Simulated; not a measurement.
# NaKRb2F6, r2SCAN: a self-consistent calculation at fixed positions

Program: an electronic-structure code (development build), plane waves with its own PAW datasets. The cell is a known structure type with other elements put in, then strained and with its atoms displaced. It was generated, and needn't be a real material.

## Input

Lengths are in Å, energies in eV and positions fractional. Keys for the starting density, mixing and convergence are left out.

```yaml
crystal:
  lattice:
    - [-0.067681, 4.51459, 4.597128]
    - [4.496917, -0.055194, 4.584641]
    - [4.484762, 4.489947, -0.043038]
  atoms:
    - { symbol: Na, position: [0.020297, 0.993127, 0.994757] }
    - { symbol: K, position: [0.476271, 0.512721, 0.507729] }
    - { symbol: Rb, position: [0.255731, 0.222537, 0.270081] }
    - { symbol: Rb, position: [0.739543, 0.768523, 0.776107] }
    - { symbol: F, position: [0.784576, 0.24759, 0.187664] }
    - { symbol: F, position: [0.187813, 0.800936, 0.256836] }
    - { symbol: F, position: [0.246273, 0.751707, 0.776526] }
    - { symbol: F, position: [0.782242, 0.242202, 0.789146] }
    - { symbol: F, position: [0.2442, 0.220729, 0.74841] }
    - { symbol: F, position: [0.786471, 0.776129, 0.215117] }
kpoints:
  mp_grid: { grid: [4, 4, 4], shift: [0.5, 0.0, 0.5] }
magnetization:
  spin_polarized: false
scf:
  occupations: { method: cold, width: 0.0157 }
  lower_state_search: "off"
hamiltonian:
  pseudopotentials: { kind: paw }
  xc: r2scan
basis:
  ecutwfc: 500
```

## Result

- Free energy: -14449.2647 eV per cell, -1444.9265 eV per atom (its zero depends on the PAW datasets)
- Energy extrapolated to zero smearing: -14449.2643 eV per cell
- Valence electrons: 78
- k-points at the start of the run: 32
- Spin: not polarised

Electrons near each atom are the smooth valence density's integral over a sphere (radii in Å: Na 1.40, K 1.40, Rb 1.40, F 0.96). The spheres may overlap, only waves up to 11 Å⁻¹ are summed, and the values aren't ionic charges.

| Atom | Electrons |
|---|---|
| Na 1 | 9.21 |
| K 2 | 7.95 |
| Rb 3 | 7.43 |
| Rb 4 | 7.43 |
| F 5 | 6.57 |
| F 6 | 6.62 |
| F 7 | 6.62 |
| F 8 | 6.57 |
| F 9 | 6.61 |
| F 10 | 6.58 |

Long-wave Fourier components of the smooth valence density, as its integral over the cell times exp(-iG·r), in electrons:

| h k l | d, Å | Re | Im |
|---|---|---|---|
| 1 0 0 | 5.300 | 7.27 | -2.10 |
| 0 1 0 | 5.281 | 7.54 | 0.72 |
| 0 0 1 | 5.261 | 7.32 | 0.96 |
| 1 1 1 | 5.196 | 6.96 | -0.80 |
| 1 1 0 | 4.612 | 15.4 | -1.39 |
| 1 0 1 | 4.529 | 15.9 | 2.55 |
| 0 1 1 | 4.524 | 15.1 | -2.22 |
| 1 0 -1 | 3.250 | 10.9 | 8.61 |
| 0 1 -1 | 3.243 | 10.4 | 1.31 |
| 1 -1 0 | 3.229 | 11.3 | -2.52 |
| 2 1 1 | 3.220 | 11.8 | -0.39 |
| 1 2 1 | 3.210 | 10.0 | -5.27 |
| 1 1 2 | 3.173 | 11.6 | 1.37 |
| 1 1 -1 | 2.782 | 1.93 | -1.20 |

This state isn't known to be the ground state.
